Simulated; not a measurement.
# Pb2V2O6, PBE +U: a self-consistent calculation at fixed positions

Program: an electronic-structure code (development build), plane waves with its own PAW datasets. The cell matches entry 4004042 of the Crystallography Open Database, at 0.991 times its volume per atom.

## Input

Lengths are in Å, energies in eV and positions fractional. Keys for the starting density, mixing and convergence are left out.

```yaml
crystal:
  lattice:
    - [3.79277729, 0.0, 0.0]
    - [0.0, 3.79277729, 0.0]
    - [0.0, 0.0, 9.32622528]
  atoms:
    - { symbol: Pb, position: [0.0, 0.0, 0.0] }
    - { symbol: Pb, position: [0.0, 0.0, 0.5] }
    - { symbol: V, position: [0.5, 0.5, 0.2834] }
    - { symbol: V, position: [0.5, 0.5, 0.7834] }
    - { symbol: O, position: [0.5, 0.5, 0.1051] }
    - { symbol: O, position: [0.5, 0.5, 0.6051] }
    - { symbol: O, position: [0.5, 0.0, 0.34445] }
    - { symbol: O, position: [0.5, 0.0, 0.84445] }
    - { symbol: O, position: [0.0, 0.5, 0.34445] }
    - { symbol: O, position: [0.0, 0.5, 0.84445] }
kpoints:
  mp_grid: { grid: [5, 5, 2], shift: [0.5, 0.5, 0.5] }
magnetization:
  spin_polarized: true
scf:
  occupations: { method: fermi_dirac }
hamiltonian:
  pseudopotentials: { kind: paw }
  xc: pbe
  hubbard:
    projectors: all-electron-ortho-atomic
    sites: [{ species: V, l: d, u_eff: 1.21 }]
basis:
  ecutwfc: 420
```

## Result

- Free energy: -33043.9956 eV per cell, -3304.3996 eV per atom (its zero depends on the PAW datasets)
- Energy extrapolated to zero smearing: -33043.9882 eV per cell
- Valence electrons: 90
- k-points at the start of the run: 6
- Spin: collinear
- Total spin moment of the cell: about 2.0 μB

Electrons near each atom are the smooth valence density's integral over a sphere (radii in Å: Pb 1.40, V 1.40, O 0.95). The spheres may overlap, only waves up to 11 Å⁻¹ are summed, and the values aren't ionic charges. The spin moments are the program's own, from other spheres that don't overlap.

| Atom | Electrons | Spin moment, μB |
|---|---|---|
| Pb 1 | 11.94 | 0.01 |
| Pb 2 | 11.94 | 0.01 |
| V 3 | 13.45 | 0.70 |
| V 4 | 13.45 | 0.70 |
| O 5 | 5.70 | -0.07 |
| O 6 | 5.70 | -0.07 |
| O 7 | 5.71 | 0.01 |
| O 8 | 5.71 | 0.01 |
| O 9 | 5.71 | 0.01 |
| O 10 | 5.71 | 0.01 |

Long-wave Fourier components of the smooth valence density, as its integral over the cell times exp(-iG·r), in electrons:

| h k l | d, Å | Re | Im |
|---|---|---|---|
| 0 0 2 | 4.663 | -3.74 | 17.9 |
| 0 1 0 | 3.793 | -10.5 | 0.00 |
| 1 0 0 | 3.793 | -10.5 | 0.00 |
| 0 1 2 | 2.942 | 27.3 | 1.94 |
| 0 1 -2 | 2.942 | 27.3 | -1.94 |
| 1 0 2 | 2.942 | 27.3 | 1.94 |
| 1 0 -2 | 2.942 | 27.3 | -1.94 |
| 1 1 0 | 2.682 | 19.9 | 0.00 |
| 1 -1 0 | 2.682 | 19.9 | 0.00 |
| 0 0 4 | 2.332 | 3.05 | -23.9 |
| 1 1 2 | 2.325 | 5.97 | -15.3 |
| 1 1 -2 | 2.325 | 5.97 | 15.3 |
| 1 -1 2 | 2.325 | 5.97 | -15.3 |
| 1 -1 -2 | 2.325 | 5.97 | 15.3 |

This state isn't known to be the ground state.
